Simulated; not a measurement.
# HgIn, r2SCAN: a self-consistent calculation at fixed positions

Program: an electronic-structure code (development build), plane waves with its own PAW datasets. The system is an isolated atom, molecule or cluster in a periodic box.

## Input

Lengths are in Å, energies in eV and positions fractional. Keys for the starting density, mixing and convergence are left out.

```yaml
crystal:
  lattice:
    - [12.053239, 0.0, 0.0]
    - [0.0, 9.650636, 0.0]
    - [0.0, 0.0, 13.09083]
  atoms:
    - { symbol: Hg, position: [0.673635, 0.796211, 0.477069] }
    - { symbol: In, position: [0.746177, 0.729496, 0.638685] }
kpoints:
  mp_grid: { grid: [1, 1, 1], shift: [0.0, 0.0, 0.0] }
magnetization:
  spin_polarized: false
scf:
  occupations: { method: fermi_dirac }
  lower_state_search: "off"
hamiltonian:
  pseudopotentials: { kind: paw }
  xc: r2scan
basis:
  ecutwfc: 500
```

## Result

- Free energy: -19436.2037 eV per cell, -9718.1019 eV per atom (its zero depends on the PAW datasets)
- Energy extrapolated to zero smearing: -19436.0914 eV per cell
- Valence electrons: 33
- k-points at the start of the run: 1
- Spin: not polarised

Electrons near each atom are the smooth valence density's integral over a sphere (radii in Å: Hg 1.40, In 1.40). The spheres may overlap, only waves up to 11 Å⁻¹ are summed, and the values aren't ionic charges.

| Atom | Electrons |
|---|---|
| Hg 1 | 18.66 |
| In 2 | 11.47 |

Long-wave Fourier components of the smooth valence density, as its integral over the cell times exp(-iG·r), in electrons:

| h k l | d, Å | Re | Im |
|---|---|---|---|
| 0 0 1 | 13.091 | -27.3 | 6.81 |
| 1 0 0 | 12.053 | -9.21 | 29.6 |
| 0 1 0 | 9.651 | 3.87 | 30.2 |
| 1 0 1 | 8.867 | 1.97 | -23.2 |
| 1 0 -1 | 8.867 | 15.6 | -25.2 |
| 0 1 1 | 7.768 | -10.6 | -26.9 |
| 0 1 -1 | 7.768 | 2.13 | -23.1 |
| 1 1 0 | 7.533 | -29.6 | -5.23 |
| 1 -1 0 | 7.533 | 24.8 | 11.6 |
| 0 0 2 | 6.545 | 15.3 | -6.06 |
| 1 1 1 | 6.529 | 25.4 | -1.59 |
| 1 1 -1 | 6.529 | 23.7 | 10.5 |
| 1 -1 1 | 6.529 | -17.3 | -4.82 |
| 1 -1 -1 | 6.529 | -22.6 | -18.3 |

This state isn't known to be the ground state.
